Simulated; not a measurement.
# Si2S2Hf2, a composed functional: a self-consistent calculation at fixed positions

Program: an electronic-structure code (development build), plane waves with its own PAW datasets. The cell is strained, with displaced atoms. It was generated, and needn't be a real material. It carries a charge of -1 e.

## Input

Lengths are in Å, energies in eV and positions fractional. Keys for the starting density, mixing and convergence are left out.

```yaml
crystal:
  lattice:
    - [3.517227, -0.03238, -0.051058]
    - [-0.03238, 3.589612, -0.004783]
    - [-0.11604, -0.01087, 8.275648]
  atoms:
    - { symbol: Si, position: [0.022676, 0.984699, 0.016712] }
    - { symbol: Si, position: [0.559209, 0.527375, 0.987362] }
    - { symbol: S, position: [0.052134, 0.560386, 0.617049] }
    - { symbol: S, position: [0.479066, 0.977089, 0.386381] }
    - { symbol: Hf, position: [0.050528, 0.53861, 0.238546] }
    - { symbol: Hf, position: [0.51548, 0.98239, 0.706441] }
kpoints:
  mp_grid: { grid: [5, 5, 2], shift: [0.5, 0.5, 0.5] }
magnetization:
  spin_polarized: false
scf:
  occupations: { method: fermi_dirac, width: 0.0818 }
  lower_state_search: "off"
hamiltonian:
  pseudopotentials: { kind: paw }
  xc: { exchange: { rpbe: 0.5, slater: 0.5 }, correlation: pbesol }
total_charge: -1
basis:
  ecutwfc: 420
```

## Result

- Free energy: -34147.3416 eV per cell, -5691.2236 eV per atom (its zero depends on the PAW datasets)
- Energy extrapolated to zero smearing: -34147.3196 eV per cell
- Valence electrons: 73
- k-points at the start of the run: 25
- Spin: not polarised

Electrons near each atom are the smooth valence density's integral over a sphere (radii in Å: Si 1.40, S 1.32, Hf 1.40). The spheres may overlap, only waves up to 11 Å⁻¹ are summed, and the values aren't ionic charges.

| Atom | Electrons |
|---|---|
| Si 1 | 3.84 |
| Si 2 | 3.74 |
| S 3 | 5.64 |
| S 4 | 5.51 |
| Hf 5 | 24.31 |
| Hf 6 | 24.23 |

Long-wave Fourier components of the smooth valence density, as the integral over the cell of the density times exp(-iG·r), in electrons:

| h k l | d, Å | Re | Im |
|---|---|---|---|
| 0 0 1 | 8.273 | -6.07 | -0.87 |
| 0 0 2 | 4.136 | -33.0 | -13.9 |
| 0 1 0 | 3.589 | 0.63 | 9.09 |
| 1 0 0 | 3.516 | -0.85 | -5.31 |
| 0 1 -1 | 3.296 | -8.41 | -32.4 |
| 0 1 1 | 3.289 | -4.47 | 30.3 |
| 1 0 -1 | 3.269 | 13.6 | 31.8 |
| 1 0 1 | 3.203 | -0.65 | -30.6 |
| 0 0 3 | 2.758 | 12.4 | 4.53 |
| 1 0 -2 | 2.717 | -1.10 | 2.17 |
| 0 1 -2 | 2.715 | -0.15 | -2.88 |
| 0 1 2 | 2.707 | 3.95 | -7.23 |
| 1 0 2 | 2.642 | -1.85 | 5.46 |
| 1 -1 0 | 2.535 | -32.9 | 3.98 |

This state isn't known to be the ground state.
